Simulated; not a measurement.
# Pb4F4Cu4, r2SCAN +U: a self-consistent calculation at fixed positions

Program: an electronic-structure code (development build), plane waves with its own PAW datasets. The cell is a known structure type with other elements put in, at an estimated volume. It was generated, and needn't be a real material.

## Input

Lengths are in Å, energies in eV and positions fractional. Keys for the starting density, mixing and convergence are left out.

```yaml
crystal:
  lattice:
    - [3.83201924, 3.83201924, 0.0]
    - [3.83201924, -3.83201924, 0.0]
    - [0.0, 0.0, 6.74756449]
  atoms:
    - { symbol: Pb, position: [0.25, 0.75, 0.2] }
    - { symbol: Pb, position: [0.75, 0.25, 0.2] }
    - { symbol: Pb, position: [0.25, 0.25, 0.8] }
    - { symbol: Pb, position: [0.75, 0.75, 0.8] }
    - { symbol: F, position: [0.0, 0.0, 0.0] }
    - { symbol: F, position: [0.5, 0.5, 0.0] }
    - { symbol: F, position: [0.0, 0.5, 0.0] }
    - { symbol: F, position: [0.5, 0.0, 0.0] }
    - { symbol: Cu, position: [0.25, 0.75, 0.65] }
    - { symbol: Cu, position: [0.75, 0.25, 0.65] }
    - { symbol: Cu, position: [0.25, 0.25, 0.35] }
    - { symbol: Cu, position: [0.75, 0.75, 0.35] }
kpoints:
  mp_grid: { grid: [4, 4, 3], shift: [0.0, 0.0, 0.0] }
magnetization:
  spin_polarized: true
scf:
  occupations: { method: fermi_dirac }
hamiltonian:
  pseudopotentials: { kind: paw }
  xc: r2scan
  hubbard:
    projectors: all-electron-ortho-atomic
    sites: [{ species: Cu, l: d, u: 4.82, j: 0.59 }]
basis:
  ecutwfc: 500
```

## Result

- Free energy: -77440.6064 eV per cell, -6453.3839 eV per atom (its zero depends on the PAW datasets)
- Energy extrapolated to zero smearing: -77440.5818 eV per cell
- Valence electrons: 160
- k-points at the start of the run: 12
- Spin: collinear, with every site's spin moment under 0.01 μB

Electrons near each atom are the smooth valence density's integral over a sphere (radii in Å: Pb 1.40, F 0.96, Cu 1.40). The spheres may overlap, only waves up to 11 Å⁻¹ are summed, and the values aren't ionic charges.

| Atom | Electrons |
|---|---|
| Pb 1 | 12.00 |
| Pb 2 | 12.00 |
| Pb 3 | 12.00 |
| Pb 4 | 12.00 |
| F 5 | 6.79 |
| F 6 | 6.79 |
| F 7 | 6.79 |
| F 8 | 6.79 |
| Cu 9 | 18.28 |
| Cu 10 | 18.28 |
| Cu 11 | 18.28 |
| Cu 12 | 18.28 |

Long-wave Fourier components of the smooth valence density, as its integral over the cell times exp(-iG·r), in electrons:

| h k l | d, Å | Re | Im |
|---|---|---|---|
| 0 0 1 | 6.748 | -0.79 | 0.00 |
| 0 0 2 | 3.374 | -23.3 | 0.00 |
| 1 1 1 | 3.332 | 0.00 | 18.1 |
| 1 1 -1 | 3.332 | 0.00 | -18.1 |
| 1 -1 1 | 3.332 | 0.00 | -18.1 |
| 1 -1 -1 | 3.332 | 0.00 | 18.1 |
| 0 2 0 | 2.710 | -61.6 | 0.00 |
| 2 0 0 | 2.710 | -61.6 | 0.00 |
| 1 1 2 | 2.532 | 0.00 | -65.5 |
| 1 1 -2 | 2.532 | 0.00 | 65.5 |
| 1 -1 2 | 2.532 | 0.00 | 65.5 |
| 1 -1 -2 | 2.532 | 0.00 | -65.5 |
| 0 2 1 | 2.514 | 43.6 | 0.00 |
| 0 2 -1 | 2.514 | 43.6 | 0.00 |

This state isn't known to be the ground state.
